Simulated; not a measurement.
# K2OsCl6, PBE +U: a self-consistent calculation at fixed positions

Program: an electronic-structure code (development build), plane waves with its own PAW datasets. The cell is strained, with displaced atoms. It was generated, and needn't be a real material. It carries a charge of +1 e.

## Input

Lengths are in Å, energies in eV and positions fractional. Keys for the starting density, mixing and convergence are left out.

```yaml
crystal:
  lattice:
    - [-0.004275, 4.855148, 4.849162]
    - [4.846382, -0.004513, 4.8494]
    - [4.846768, 4.855772, -0.004899]
  atoms:
    - { symbol: K, position: [0.265785, 0.187049, 0.251752] }
    - { symbol: K, position: [0.75076, 0.740594, 0.763289] }
    - { symbol: Os, position: [0.066682, 0.954711, 0.949188] }
    - { symbol: Cl, position: [0.757721, 0.305787, 0.211141] }
    - { symbol: Cl, position: [0.230109, 0.792185, 0.295495] }
    - { symbol: Cl, position: [0.211011, 0.72932, 0.770797] }
    - { symbol: Cl, position: [0.779369, 0.220438, 0.711922] }
    - { symbol: Cl, position: [0.250337, 0.202503, 0.761042] }
    - { symbol: Cl, position: [0.765692, 0.732499, 0.232648] }
kpoints:
  mp_grid: { grid: [3, 3, 3], shift: [0.0, 0.0, 0.0] }
magnetization:
  spin_polarized: true
scf:
  occupations: { method: fermi_dirac, width: 0.0637 }
hamiltonian:
  pseudopotentials: { kind: paw }
  xc: pbe
  hubbard:
    projectors: all-electron-ortho-atomic
    sites: [{ species: Os, l: d, u: 3.38, j: 0.41 }]
    double_counting: amf
total_charge: 1
basis:
  ecutwfc: 420
```

## Result

- Free energy: -20948.9668 eV per cell, -2327.6630 eV per atom (its zero depends on the PAW datasets)
- Energy extrapolated to zero smearing: -20948.9613 eV per cell
- Valence electrons: 75
- k-points at the start of the run: 14
- Spin: collinear
- Total spin moment of the cell: about 1.0 μB

Electrons near each atom are the smooth valence density's integral over a sphere (radii in Å: K 1.40, Os 1.40, Cl 1.28). The spheres may overlap, only waves up to 11 Å⁻¹ are summed, and the values aren't ionic charges. The spin moments are the program's own, from other spheres that don't overlap.

| Atom | Electrons | Spin moment, μB |
|---|---|---|
| K 1 | 7.83 | 0.00 |
| K 2 | 7.80 | 0.00 |
| Os 3 | 14.87 | 0.31 |
| Cl 4 | 6.07 | 0.07 |
| Cl 5 | 6.12 | 0.07 |
| Cl 6 | 6.50 | 0.13 |
| Cl 7 | 6.09 | 0.06 |
| Cl 8 | 6.35 | 0.02 |
| Cl 9 | 6.11 | 0.03 |

Eigenvalues of the Hubbard occupation matrices (spin up; spin down):

- Os 3 5d: 0.38 0.49 0.51 0.98 0.98; 0.39 0.47 0.51 0.54 0.99

Long-wave Fourier components of the smooth valence density, as the integral over the cell of the density times exp(-iG·r), in electrons:

| h k l | d, Å | Re | Im |
|---|---|---|---|
| 0 0 1 | 5.606 | 13.2 | 3.93 |
| 0 1 0 | 5.605 | 15.9 | 4.52 |
| 1 0 0 | 5.605 | 15.3 | -4.85 |
| 1 1 1 | 5.598 | 5.23 | 2.35 |
| 1 0 1 | 4.858 | 9.08 | 2.09 |
| 1 1 0 | 4.852 | 8.96 | -6.61 |
| 0 1 1 | 4.849 | 6.17 | 7.03 |
| 0 1 -1 | 3.435 | 11.9 | 0.01 |
| 1 -1 0 | 3.433 | 10.4 | -13.4 |
| 1 0 -1 | 3.431 | 10.2 | -6.60 |
| 2 1 1 | 3.431 | 12.3 | -0.40 |
| 1 1 2 | 3.430 | 12.7 | 7.40 |
| 1 2 1 | 3.428 | 10.7 | 4.91 |
| 1 -1 1 | 2.930 | 4.65 | -3.43 |

This state isn't known to be the ground state.
